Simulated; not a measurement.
# C8H8, PBE: a self-consistent calculation at fixed positions

Program: an electronic-structure code (development build), plane waves with its own PAW datasets. The cell is disordered. It was generated, and needn't be a real material.

## Input

Lengths are in Å, energies in eV and positions fractional. Keys for the starting density, mixing and convergence are left out.

```yaml
crystal:
  lattice:
    - [5.655349, -0.559394, 0.853975]
    - [-0.680102, 5.232848, -0.934157]
    - [0.407262, 0.306231, 6.017841]
  atoms:
    - { symbol: C, position: [0.777351, 0.977029, 0.662386] }
    - { symbol: C, position: [0.336874, 0.4873, 0.1221] }
    - { symbol: C, position: [0.777336, 0.154681, 0.233929] }
    - { symbol: C, position: [0.769653, 0.722814, 0.992485] }
    - { symbol: C, position: [0.144605, 0.084013, 0.876976] }
    - { symbol: C, position: [0.143918, 0.541952, 0.799413] }
    - { symbol: C, position: [0.325216, 0.155993, 0.379446] }
    - { symbol: C, position: [0.083013, 0.711017, 0.455772] }
    - { symbol: H, position: [0.506681, 0.198168, 0.677271] }
    - { symbol: H, position: [0.778866, 0.308912, 0.911494] }
    - { symbol: H, position: [0.999064, 0.304735, 0.49158] }
    - { symbol: H, position: [0.487844, 0.873211, 0.468488] }
    - { symbol: H, position: [0.486884, 0.108093, 0.988315] }
    - { symbol: H, position: [0.969282, 0.53601, 0.150915] }
    - { symbol: H, position: [0.248527, 0.848677, 0.087597] }
    - { symbol: H, position: [0.441718, 0.549219, 0.512033] }
kpoints:
  mp_grid: { grid: [4, 4, 3], shift: [0.0, 0.5, 0.0] }
magnetization:
  spin_polarized: false
scf:
  occupations: { method: fermi_dirac, width: 0.0208 }
  lower_state_search: "off"
hamiltonian:
  pseudopotentials: { kind: paw }
  xc: pbe
basis:
  ecutwfc: 420
```

## Result

- Free energy: -2079.2082 eV per cell, -129.9505 eV per atom (its zero depends on the PAW datasets)
- Energy extrapolated to zero smearing: -2079.2046 eV per cell
- Valence electrons: 40
- k-points at the start of the run: 24
- Spin: not polarised

Electrons near each atom are the smooth valence density's integral over a sphere (radii in Å: C 1.06, H 0.66). The spheres may overlap, only waves up to 11 Å⁻¹ are summed, and the values aren't ionic charges.

| Atom | Electrons |
|---|---|
| C 1 | 2.90 |
| C 2 | 2.91 |
| C 3 | 2.89 |
| C 4 | 2.90 |
| C 5 | 2.89 |
| C 6 | 2.91 |
| C 7 | 2.92 |
| C 8 | 2.90 |
| H 9 | 0.42 |
| H 10 | 0.42 |
| H 11 | 0.42 |
| H 12 | 0.41 |
| H 13 | 0.41 |
| H 14 | 0.43 |
| H 15 | 0.42 |
| H 16 | 0.42 |

Long-wave Fourier components of the smooth valence density, as the integral over the cell of the density times exp(-iG·r), in electrons:

| h k l | d, Å | Re | Im |
|---|---|---|---|
| 0 0 1 | 5.884 | 1.97 | -0.37 |
| 1 0 0 | 5.475 | 3.75 | -3.02 |
| 0 1 0 | 5.175 | 1.72 | -0.71 |
| 1 0 1 | 4.436 | -0.29 | 4.20 |
| 1 -1 0 | 4.271 | 0.10 | 1.90 |
| 0 1 -1 | 4.062 | -0.70 | -0.96 |
| 1 -1 1 | 3.874 | 2.06 | 1.96 |
| 0 1 1 | 3.731 | -4.44 | 1.45 |
| 1 0 -1 | 3.684 | 0.66 | -1.61 |
| 1 1 0 | 3.399 | -1.70 | 6.54 |
| 1 -1 -1 | 3.150 | 3.99 | -0.55 |
| 1 1 1 | 3.020 | -0.54 | -3.49 |
| 0 0 2 | 2.942 | 1.48 | 1.60 |
| 1 1 -1 | 2.872 | -0.03 | -0.41 |

This state isn't known to be the ground state.
